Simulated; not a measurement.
# HgAs2S6, a composed functional: a self-consistent calculation at fixed positions

Program: an electronic-structure code (development build), plane waves with its own PAW datasets. The cell is a known structure type with other elements put in, then strained and with its atoms displaced. It was generated, and needn't be a real material.

## Input

Lengths are in Å, energies in eV and positions fractional. Keys for the starting density, mixing and convergence are left out.

```yaml
crystal:
  lattice:
    - [5.674942, 0.003468, -0.057699]
    - [-2.834468, 4.971899, 0.010412]
    - [-0.059307, -0.021883, 5.792613]
  atoms:
    - { symbol: Hg, position: [0.999242, 0.027744, 0.021327] }
    - { symbol: As, position: [0.329392, 0.715232, 0.506421] }
    - { symbol: As, position: [0.649571, 0.32227, 0.487824] }
    - { symbol: S, position: [0.383913, 0.971694, 0.29212] }
    - { symbol: S, position: [0.00672, 0.36348, 0.304968] }
    - { symbol: S, position: [0.660346, 0.612886, 0.278465] }
    - { symbol: S, position: [0.012485, 0.643916, 0.683057] }
    - { symbol: S, position: [0.616394, 0.988909, 0.700428] }
    - { symbol: S, position: [0.394558, 0.390919, 0.707896] }
kpoints:
  mp_grid: { grid: [4, 4, 3], shift: [0.5, 0.0, 0.5] }
magnetization:
  spin_polarized: false
scf:
  occupations: { method: fermi_dirac }
  lower_state_search: "off"
hamiltonian:
  pseudopotentials: { kind: paw }
  xc:
    exchange: { pbe: { weight: 1.0, kappa: 0.667, mu: 0.2645 } }
    correlation: lda
basis:
  ecutwfc: 420
```

## Result

- Free energy: -29336.2546 eV per cell, -3259.5838 eV per atom (its zero depends on the PAW datasets)
- Energy extrapolated to zero smearing: -29336.2395 eV per cell
- Valence electrons: 86
- k-points at the start of the run: 24
- Spin: not polarised

Electrons near each atom are the smooth valence density's integral over a sphere (radii in Å: Hg 1.40, As 1.40, S 1.32). The spheres may overlap, only waves up to 11 Å⁻¹ are summed, and the values aren't ionic charges.

| Atom | Electrons |
|---|---|
| Hg 1 | 18.51 |
| As 2 | 16.06 |
| As 3 | 15.47 |
| S 4 | 6.24 |
| S 5 | 5.64 |
| S 6 | 5.66 |
| S 7 | 5.89 |
| S 8 | 5.93 |
| S 9 | 5.57 |

Long-wave Fourier components of the smooth valence density, as its integral over the cell times exp(-iG·r), in electrons:

| h k l | d, Å | Re | Im |
|---|---|---|---|
| 0 0 1 | 5.792 | -17.4 | -3.08 |
| 0 1 0 | 4.973 | 4.30 | -0.53 |
| 1 0 0 | 4.931 | -0.47 | -0.31 |
| 1 -1 0 | 4.926 | -2.94 | -0.27 |
| 1 0 -1 | 3.795 | 24.6 | 3.54 |
| 0 1 -1 | 3.787 | 24.2 | -2.31 |
| 1 -1 -1 | 3.779 | 30.6 | 6.48 |
| 0 1 1 | 3.759 | 20.5 | -5.13 |
| 1 -1 1 | 3.727 | 28.6 | 3.73 |
| 1 0 1 | 3.715 | 27.9 | -1.55 |
| 0 0 2 | 2.896 | 19.0 | -3.38 |
| 1 1 0 | 2.864 | 24.3 | -3.29 |
| 1 -2 0 | 2.861 | 19.7 | 11.3 |
| 2 -1 0 | 2.837 | 25.2 | 8.07 |

This state isn't known to be the ground state.
